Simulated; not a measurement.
# Co4Ge4Lu4, r2SCAN: a self-consistent calculation at fixed positions

Program: an electronic-structure code (development build), plane waves with its own PAW datasets. The cell is a known structure type with other elements put in, at an estimated volume. It was generated, and needn't be a real material.

## Input

Lengths are in Å, energies in eV and positions fractional. Keys for the starting density, mixing and convergence are left out.

```yaml
crystal:
  lattice:
    - [6.813796, 0.0, 0.0]
    - [0.0, 4.223542, 0.0]
    - [0.0, 0.0, 7.244183]
  atoms:
    - { symbol: Co, position: [0.158, 0.25, 0.562] }
    - { symbol: Co, position: [0.342, 0.75, 0.062] }
    - { symbol: Co, position: [0.658, 0.25, 0.938] }
    - { symbol: Co, position: [0.842, 0.75, 0.438] }
    - { symbol: Ge, position: [0.794, 0.25, 0.612] }
    - { symbol: Ge, position: [0.706, 0.75, 0.112] }
    - { symbol: Ge, position: [0.294, 0.25, 0.888] }
    - { symbol: Ge, position: [0.206, 0.75, 0.388] }
    - { symbol: Lu, position: [0.495, 0.25, 0.309] }
    - { symbol: Lu, position: [0.005, 0.75, 0.809] }
    - { symbol: Lu, position: [0.995, 0.25, 0.191] }
    - { symbol: Lu, position: [0.505, 0.75, 0.691] }
kpoints:
  mp_grid: { grid: [3, 4, 3], shift: [0.0, 0.0, 0.0] }
magnetization:
  spin_polarized: false
scf:
  occupations: { method: fermi_dirac, width: 0.0155 }
  lower_state_search: "off"
hamiltonian:
  pseudopotentials: { kind: paw }
  xc: r2scan
basis:
  ecutwfc: 500
```

## Result

- Free energy: -96719.6621 eV per cell, -8059.9718 eV per atom (its zero depends on the PAW datasets)
- Energy extrapolated to zero smearing: -96719.6609 eV per cell
- Valence electrons: 224
- k-points at the start of the run: 12
- Spin: not polarised

Electrons near each atom are the smooth valence density's integral over a sphere (radii in Å: Co 1.39, Ge 1.40, Lu 1.40). The spheres may overlap, only waves up to 11 Å⁻¹ are summed, and the values aren't ionic charges.

| Atom | Electrons |
|---|---|
| Co 1 | 16.79 |
| Co 2 | 16.79 |
| Co 3 | 16.79 |
| Co 4 | 16.79 |
| Ge 5 | 13.26 |
| Ge 6 | 13.26 |
| Ge 7 | 13.26 |
| Ge 8 | 13.26 |
| Lu 9 | 22.87 |
| Lu 10 | 22.87 |
| Lu 11 | 22.87 |
| Lu 12 | 22.87 |

Long-wave Fourier components of the smooth valence density, as its integral over the cell times exp(-iG·r), in electrons:

| h k l | d, Å | Re | Im |
|---|---|---|---|
| 1 0 1 | 4.963 | -9.77 | 0.00 |
| 1 0 -1 | 4.963 | -9.77 | 0.00 |
| 0 1 1 | 3.649 | -22.0 | 0.00 |
| 0 1 -1 | 3.649 | 22.0 | 0.00 |
| 0 0 2 | 3.622 | -9.82 | 0.00 |
| 2 0 0 | 3.407 | 16.2 | 0.00 |
| 1 1 1 | 3.217 | 11.9 | 0.00 |
| 1 1 -1 | 3.217 | 11.9 | 0.00 |
| 1 -1 1 | 3.217 | -11.9 | 0.00 |
| 1 -1 -1 | 3.217 | -11.9 | 0.00 |
| 1 0 2 | 3.198 | 9.03 | 0.00 |
| 1 0 -2 | 3.198 | -9.03 | 0.00 |
| 2 0 1 | 3.083 | 8.50 | 0.00 |
| 2 0 -1 | 3.083 | -8.50 | 0.00 |

This state isn't known to be the ground state.
